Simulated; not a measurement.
# YAu2Ge2, a composed functional: a self-consistent calculation at fixed positions

Program: an electronic-structure code (development build), plane waves with its own PAW datasets. The cell is a known structure type with other elements put in, then strained and with its atoms displaced. It was generated, and needn't be a real material.

## Input

Lengths are in Å, energies in eV and positions fractional. Keys for the starting density, mixing and convergence are left out.

```yaml
crystal:
  lattice:
    - [0.076301, 4.070102, -0.092305]
    - [4.189533, 0.076301, 0.090849]
    - [2.024537, 2.183319, -5.270747]
  atoms:
    - { symbol: "Y", position: [0.991224, 0.000814, 0.023932] }
    - { symbol: Au, position: [0.756577, 0.258886, 0.533318] }
    - { symbol: Au, position: [0.244582, 0.745988, 0.498991] }
    - { symbol: Ge, position: [0.377104, 0.368372, 0.237782] }
    - { symbol: Ge, position: [0.646234, 0.65542, 0.720965] }
kpoints:
  mp_grid: { grid: [5, 5, 4], shift: [0.5, 0.5, 0.0] }
magnetization:
  spin_polarized: false
scf:
  occupations: { method: fermi_dirac }
  lower_state_search: "off"
hamiltonian:
  pseudopotentials: { kind: paw }
  xc: { exchange: { rpw86: 0.12, rpbe: 0.88 }, correlation: pbe }
basis:
  ecutwfc: 420
```

## Result

- Free energy: -38809.2140 eV per cell, -7761.8428 eV per atom (its zero depends on the PAW datasets)
- Energy extrapolated to zero smearing: -38809.1871 eV per cell
- Valence electrons: 77
- k-points at the start of the run: 51
- Spin: not polarised

Electrons near each atom are the smooth valence density's integral over a sphere (radii in Å: Y 1.40, Au 1.40, Ge 1.40). The spheres may overlap, only waves up to 11 Å⁻¹ are summed, and the values aren't ionic charges.

| Atom | Electrons |
|---|---|
| Y 1 | 8.86 |
| Au 2 | 18.34 |
| Au 3 | 18.35 |
| Ge 4 | 13.32 |
| Ge 5 | 13.84 |

Long-wave Fourier components of the smooth valence density, as its integral over the cell times exp(-iG·r), in electrons:

| h k l | d, Å | Re | Im |
|---|---|---|---|
| 0 0 1 | 5.262 | -24.8 | 1.81 |
| 0 1 0 | 3.948 | -8.01 | 0.99 |
| 1 0 1 | 3.850 | -13.0 | -1.08 |
| 0 1 1 | 3.832 | -5.73 | -2.41 |
| 1 0 0 | 3.736 | -6.79 | 1.41 |
| 1 1 1 | 2.973 | 1.53 | 1.89 |
| 1 -1 0 | 2.861 | 1.15 | 0.04 |
| 0 1 -1 | 2.748 | 17.9 | -2.49 |
| 1 0 2 | 2.717 | 22.9 | 0.24 |
| 0 1 2 | 2.633 | 11.3 | 2.10 |
| 0 0 2 | 2.631 | 6.65 | -10.0 |
| 1 0 -1 | 2.599 | 19.2 | -1.77 |
| 1 1 2 | 2.591 | 24.3 | -5.20 |
| 1 1 0 | 2.587 | 21.4 | 0.30 |

This state isn't known to be the ground state.
